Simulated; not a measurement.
# Ni2SmP2, PBE: a self-consistent calculation at fixed positions

Program: an electronic-structure code (development build), plane waves with its own PAW datasets. The cell is strained, with displaced atoms. It was generated, and needn't be a real material.

## Input

Lengths are in Å, energies in eV and positions fractional. Keys for the starting density, mixing and convergence are left out.

```yaml
crystal:
  lattice:
    - [-0.037281, 3.999159, 0.040959]
    - [4.114767, -0.037281, -0.023927]
    - [2.067448, 1.931801, -4.67023]
  atoms:
    - { symbol: Ni, position: [0.748991, 0.247666, 0.501058] }
    - { symbol: Ni, position: [0.24908, 0.737528, 0.510699] }
    - { symbol: Sm, position: [0.015077, 0.013099, 0.994064] }
    - { symbol: P, position: [0.370943, 0.386073, 0.250276] }
    - { symbol: P, position: [0.625879, 0.619967, 0.748914] }
kpoints:
  mp_grid: { grid: [5, 5, 4], shift: [0.0, 0.5, 0.5] }
magnetization:
  spin_polarized: false
scf:
  occupations: { method: fermi_dirac }
  lower_state_search: "off"
hamiltonian:
  pseudopotentials: { kind: paw }
  xc: pbe
basis:
  ecutwfc: 420
```

## Result

- Free energy: -21435.8135 eV per cell, -4287.1627 eV per atom (its zero depends on the PAW datasets)
- Energy extrapolated to zero smearing: -21435.4108 eV per cell
- Valence electrons: 62
- k-points at the start of the run: 50
- Spin: not polarised

Electrons near each atom are the smooth valence density's integral over a sphere (radii in Å: Ni 1.38, Sm 1.40, P 1.39). The spheres may overlap, only waves up to 11 Å⁻¹ are summed, and the values aren't ionic charges.

| Atom | Electrons |
|---|---|
| Ni 1 | 17.88 |
| Ni 2 | 17.90 |
| Sm 3 | 13.77 |
| P 4 | 4.80 |
| P 5 | 4.85 |

Long-wave Fourier components of the smooth valence density, as the integral over the cell of the density times exp(-iG·r), in electrons:

| h k l | d, Å | Re | Im |
|---|---|---|---|
| 0 0 1 | 4.678 | -19.8 | 1.63 |
| 0 1 1 | 3.782 | 7.07 | -0.42 |
| 0 1 0 | 3.750 | 5.62 | -0.84 |
| 1 0 0 | 3.704 | 6.78 | -1.03 |
| 1 0 1 | 3.649 | 7.59 | -0.67 |
| 1 -1 0 | 2.894 | -15.2 | 1.09 |
| 1 1 1 | 2.841 | -15.4 | -1.58 |
| 0 1 2 | 2.499 | 9.39 | -0.09 |
| 1 -1 -1 | 2.487 | 31.4 | -0.45 |
| 1 0 -1 | 2.484 | 7.71 | -0.94 |
| 0 1 -1 | 2.471 | 9.81 | -0.73 |
| 1 -1 1 | 2.436 | 31.1 | -1.71 |
| 1 1 0 | 2.436 | 31.0 | 0.08 |
| 1 0 2 | 2.435 | 6.68 | -0.01 |

This state isn't known to be the ground state. Spin polarisation was switched off, and a magnetic state may lie much lower.
